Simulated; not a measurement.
# PtRb2Cl6, BLYP: a self-consistent calculation at fixed positions

Program: an electronic-structure code (development build), plane waves with its own PAW datasets. The cell matches entry 1010182 of the Crystallography Open Database, at 1.045 times its volume per atom.

## Input

Lengths are in Å, energies in eV and positions fractional. Keys for the starting density, mixing and convergence are left out.

```yaml
crystal:
  lattice:
    - [0.0, 5.01574983, 5.01574983]
    - [5.01574983, 0.0, 5.01574983]
    - [5.01574983, 5.01574983, 0.0]
  atoms:
    - { symbol: Pt, position: [0.0, 0.0, 0.0] }
    - { symbol: Rb, position: [0.25, 0.25, 0.25] }
    - { symbol: Rb, position: [0.75, 0.75, 0.75] }
    - { symbol: Cl, position: [0.765, 0.235, 0.235] }
    - { symbol: Cl, position: [0.235, 0.765, 0.235] }
    - { symbol: Cl, position: [0.235, 0.765, 0.765] }
    - { symbol: Cl, position: [0.765, 0.235, 0.765] }
    - { symbol: Cl, position: [0.235, 0.235, 0.765] }
    - { symbol: Cl, position: [0.765, 0.765, 0.235] }
kpoints:
  mp_grid: { grid: [3, 3, 3], shift: [0.0, 0.0, 0.0] }
magnetization:
  spin_polarized: false
scf:
  occupations: { method: fermi_dirac }
  lower_state_search: "off"
hamiltonian:
  pseudopotentials: { kind: paw }
  xc: blyp
basis:
  ecutwfc: 420
```

## Result

- Free energy: -25627.1554 eV per cell, -2847.4617 eV per atom (its zero depends on the PAW datasets)
- Energy extrapolated to zero smearing: -25627.1553 eV per cell
- Valence electrons: 78
- k-points at the start of the run: 4
- Spin: not polarised

Electrons near each atom are the smooth valence density's integral over a sphere (radii in Å: Pt 1.40, Rb 1.40, Cl 1.28). The spheres may overlap, only waves up to 11 Å⁻¹ are summed, and the values aren't ionic charges.

| Atom | Electrons |
|---|---|
| Pt 1 | 17.05 |
| Rb 2 | 7.44 |
| Rb 3 | 7.44 |
| Cl 4 | 6.22 |
| Cl 5 | 6.22 |
| Cl 6 | 6.22 |
| Cl 7 | 6.22 |
| Cl 8 | 6.22 |
| Cl 9 | 6.22 |

Long-wave Fourier components of the smooth valence density, as its integral over the cell times exp(-iG·r), in electrons:

| h k l | d, Å | Re | Im |
|---|---|---|---|
| 0 0 1 | 5.792 | 18.6 | 0.00 |
| 0 1 0 | 5.792 | 18.6 | 0.00 |
| 1 0 0 | 5.792 | 18.6 | 0.00 |
| 1 1 1 | 5.792 | 18.6 | 0.00 |
| 0 1 1 | 5.016 | 12.7 | 0.00 |
| 1 0 1 | 5.016 | 12.7 | 0.00 |
| 1 1 0 | 5.016 | 12.7 | 0.00 |
| 1 2 1 | 3.547 | 13.8 | 0.00 |
| 2 1 1 | 3.547 | 13.8 | 0.00 |
| 0 1 -1 | 3.547 | 13.8 | 0.00 |
| 1 0 -1 | 3.547 | 13.8 | 0.00 |
| 1 1 2 | 3.547 | 13.8 | 0.00 |
| 1 -1 0 | 3.547 | 13.8 | 0.00 |
| 0 1 2 | 3.025 | 10.1 | 0.00 |

This state isn't known to be the ground state.
